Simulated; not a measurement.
# As4La4, r2SCAN: a self-consistent calculation at fixed positions

Program: an electronic-structure code (development build), plane waves with its own PAW datasets. The cell is a slab in vacuum. It was generated, and needn't be a real material.

## Input

Lengths are in Å, energies in eV and positions fractional. Keys for the starting density, mixing and convergence are left out.

```yaml
crystal:
  lattice:
    - [4.294921, 0.0, 0.0]
    - [-0.009144, -4.284207, 0.0]
    - [0.0, 0.0, 23.910419]
  atoms:
    - { symbol: As, position: [0.279335, 0.166181, 0.052199] }
    - { symbol: As, position: [0.703742, 0.785671, 0.201023] }
    - { symbol: As, position: [0.261643, 0.198889, 0.320559] }
    - { symbol: As, position: [0.720691, 0.703436, 0.425887] }
    - { symbol: La, position: [0.724613, 0.673075, 0.067733] }
    - { symbol: La, position: [0.224188, 0.27621, 0.185704] }
    - { symbol: La, position: [0.777166, 0.755056, 0.323735] }
    - { symbol: La, position: [0.322155, 0.272659, 0.452666] }
kpoints:
  mp_grid: { grid: [4, 4, 1], shift: [0.5, 0.0, 0.0] }
magnetization:
  spin_polarized: false
scf:
  occupations: { method: gaussian, width: 0.0188 }
  lower_state_search: "off"
hamiltonian:
  pseudopotentials: { kind: paw }
  xc: r2scan
basis:
  ecutwfc: 500
```

## Result

- Free energy: -44527.2140 eV per cell, -5565.9018 eV per atom (its zero depends on the PAW datasets)
- Energy extrapolated to zero smearing: -44527.2140 eV per cell
- Valence electrons: 104
- k-points at the start of the run: 8
- Spin: not polarised

Electrons near each atom are the smooth valence density's integral over a sphere (radii in Å: As 1.40, La 1.40). The spheres may overlap, only waves up to 11 Å⁻¹ are summed, and the values aren't ionic charges.

| Atom | Electrons |
|---|---|
| As 1 | 14.18 |
| As 2 | 14.25 |
| As 3 | 14.23 |
| As 4 | 14.49 |
| La 5 | 8.16 |
| La 6 | 8.15 |
| La 7 | 8.39 |
| La 8 | 8.24 |

Long-wave Fourier components of the smooth valence density, as its integral over the cell times exp(-iG·r), in electrons:

| h k l | d, Å | Re | Im |
|---|---|---|---|
| 0 0 1 | 23.910 | -2.11 | -66.4 |
| 0 0 2 | 11.955 | 1.06 | 4.67 |
| 0 0 3 | 7.970 | 5.30 | -25.0 |
| 0 0 4 | 5.978 | 0.56 | -0.79 |
| 0 0 5 | 4.782 | 7.29 | -20.0 |
| 1 0 0 | 4.295 | -10.7 | 0.15 |
| 0 1 0 | 4.284 | 4.64 | 0.99 |
| 1 0 1 | 4.227 | 3.26 | -2.57 |
| 1 0 -1 | 4.227 | -1.63 | -13.1 |
| 0 1 1 | 4.217 | 9.12 | -10.7 |
| 0 1 -1 | 4.217 | 2.82 | -2.14 |
| 1 0 2 | 4.042 | -6.04 | -3.89 |
| 1 0 -2 | 4.042 | -1.55 | -4.43 |
| 0 1 2 | 4.033 | -5.47 | -7.26 |

This state isn't known to be the ground state.
